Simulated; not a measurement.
# S2TlCo2, r2SCAN with spin-orbit coupling: a self-consistent calculation at fixed positions

Program: an electronic-structure code (development build), plane waves with its own PAW datasets. The cell matches entry 1524706 of the Crystallography Open Database, at 1.020 times its volume per atom.

## Input

Lengths are in Å, energies in eV and positions fractional. Keys for the starting density, mixing and convergence are left out.

```yaml
crystal:
  lattice:
    - [0.0, 3.76635, 0.0]
    - [3.76635, 0.0, 0.0]
    - [1.883175, 1.883175, -6.521896]
  atoms:
    - { symbol: S, position: [0.3474, 0.3474, 0.3052] }
    - { symbol: S, position: [0.6526, 0.6526, 0.6948] }
    - { symbol: Tl, position: [0.0, 0.0, 0.0] }
    - { symbol: Co, position: [0.75, 0.25, 0.5], spin: 3, spin_axis: [0.02447, -0.55776, 0.82964] }
    - { symbol: Co, position: [0.25, 0.75, 0.5], spin: 3, spin_axis: [0.02447, -0.55776, 0.82964] }
kpoints:
  mp_grid: { grid: [5, 5, 3], shift: [0.0, 0.0, 0.5] }
magnetization:
  noncollinear: true
  spin_orbit: true
scf:
  occupations: { method: gaussian, width: 0.042 }
hamiltonian:
  pseudopotentials: { kind: paw_fr }
  xc: r2scan
basis:
  ecutwfc: 500
```

## Result

- Free energy: -23498.6737 eV per cell, -4699.7347 eV per atom (its zero depends on the PAW datasets)
- Energy extrapolated to zero smearing: -23498.6719 eV per cell
- Valence electrons: 59
- k-points at the start of the run: 38
- Spin: spinor wavefunctions
- Total spin moment of the cell: about (0.1, -2.5, 3.7) μB

Electrons near each atom are the smooth valence density's integral over a sphere (radii in Å: S 1.32, Tl 1.40, Co 1.39). The spheres may overlap, only waves up to 11 Å⁻¹ are summed, and the values aren't ionic charges. The spin moments are the program's own, under a smooth weight round each atom that overlaps its neighbours', so an atom can show some of a neighbour's spin and they needn't add up to the total.

| Atom | Electrons | Spin moment (x, y, z), μB |
|---|---|---|
| S 1 | 5.56 | 0.01, -0.12, 0.18 |
| S 2 | 5.56 | 0.01, -0.12, 0.18 |
| Tl 3 | 11.18 | 0.00, -0.01, 0.01 |
| Co 4 | 16.96 | 0.05, -1.08, 1.61 |
| Co 5 | 16.96 | 0.05, -1.08, 1.61 |

Long-wave Fourier components of the smooth valence density, as its integral over the cell times exp(-iG·r), in electrons:

| h k l | d, Å | Re | Im |
|---|---|---|---|
| 0 0 1 | 6.522 | -23.9 | 0.00 |
| 0 1 0 | 3.619 | 4.24 | 0.00 |
| 0 1 1 | 3.619 | 4.24 | 0.00 |
| 1 0 0 | 3.619 | 4.24 | 0.00 |
| 1 0 1 | 3.619 | 4.24 | 0.00 |
| 0 0 2 | 3.261 | 29.0 | 0.00 |
| 0 1 2 | 2.847 | 11.1 | 0.00 |
| 0 1 -1 | 2.847 | 11.1 | 0.00 |
| 1 0 2 | 2.847 | 11.1 | 0.00 |
| 1 0 -1 | 2.847 | 11.1 | 0.00 |
| 1 1 1 | 2.663 | -13.3 | 0.00 |
| 1 -1 0 | 2.663 | -13.3 | 0.00 |
| 1 1 0 | 2.466 | 26.7 | 0.00 |
| 1 1 2 | 2.466 | 26.7 | 0.00 |

This state isn't known to be the ground state.
